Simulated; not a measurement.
# PbCrO3, r2SCAN: a self-consistent calculation at fixed positions

Program: an electronic-structure code (development build), plane waves with its own PAW datasets. The cell is a slab in vacuum. It was generated, and needn't be a real material.

## Input

Lengths are in Å, energies in eV and positions fractional. Keys for the starting density, mixing and convergence are left out.

```yaml
crystal:
  lattice:
    - [3.819175, 0.0, 0.0]
    - [-0.275948, -4.639492, 0.0]
    - [0.0, 0.0, 19.19284635]
  atoms:
    - { symbol: Pb, position: [0.9793, 0.053341, 0.55712666] }
    - { symbol: Cr, position: [0.591358, 0.571589, 0.45562873] }
    - { symbol: O, position: [0.518991, 0.244909, 0.44287334] }
    - { symbol: O, position: [0.494718, 0.700621, 0.55340793] }
    - { symbol: O, position: [0.022275, 0.72405, 0.45432179] }
kpoints:
  mp_grid: { grid: [5, 4, 1], shift: [0.0, 0.5, 0.0] }
magnetization:
  spin_polarized: true
scf:
  occupations: { method: fermi_dirac }
hamiltonian:
  pseudopotentials: { kind: paw }
  xc: r2scan
efield:
  axis: 3
  dipole_correction: true
  amplitude: -0.288
basis:
  ecutwfc: 500
```

## Result

- Free energy: -17007.2058 eV per cell, -3401.4412 eV per atom (its zero depends on the PAW datasets)
- Energy extrapolated to zero smearing: -17007.1915 eV per cell
- Valence electrons: 46
- k-points at the start of the run: 10
- Spin: collinear
- Total spin moment of the cell: about 2.0 μB

Electrons near each atom are the smooth valence density's integral over a sphere (radii in Å: Pb 1.40, Cr 1.40, O 0.95). The spheres may overlap, only waves up to 11 Å⁻¹ are summed, and the values aren't ionic charges. The spin moments are the program's own, from other spheres that don't overlap.

| Atom | Electrons | Spin moment, μB |
|---|---|---|
| Pb 1 | 11.75 | 0.01 |
| Cr 2 | 14.99 | 1.35 |
| O 3 | 5.78 | -0.11 |
| O 4 | 5.55 | -0.01 |
| O 5 | 5.66 | 0.00 |

Long-wave Fourier components of the smooth valence density, as its integral over the cell times exp(-iG·r), in electrons:

| h k l | d, Å | Re | Im |
|---|---|---|---|
| 0 0 1 | 19.193 | -43.1 | -0.81 |
| 0 0 2 | 9.596 | 35.0 | 1.88 |
| 0 0 3 | 6.398 | -23.4 | -3.26 |
| 0 0 4 | 4.798 | 10.6 | 4.83 |
| 0 1 0 | 4.639 | -2.97 | 6.72 |
| 0 1 1 | 4.510 | 3.49 | -0.88 |
| 0 1 -1 | 4.510 | 2.71 | -12.2 |
| 0 1 2 | 4.177 | -4.17 | -4.40 |
| 0 1 -2 | 4.177 | -2.59 | 16.4 |
| 0 0 5 | 3.839 | 1.29 | -6.25 |
| 1 0 0 | 3.812 | -4.78 | 6.55 |
| 0 1 3 | 3.756 | 4.83 | 8.42 |
| 0 1 -3 | 3.756 | 2.40 | -18.6 |
| 1 0 1 | 3.739 | 5.83 | -2.13 |

This state isn't known to be the ground state.
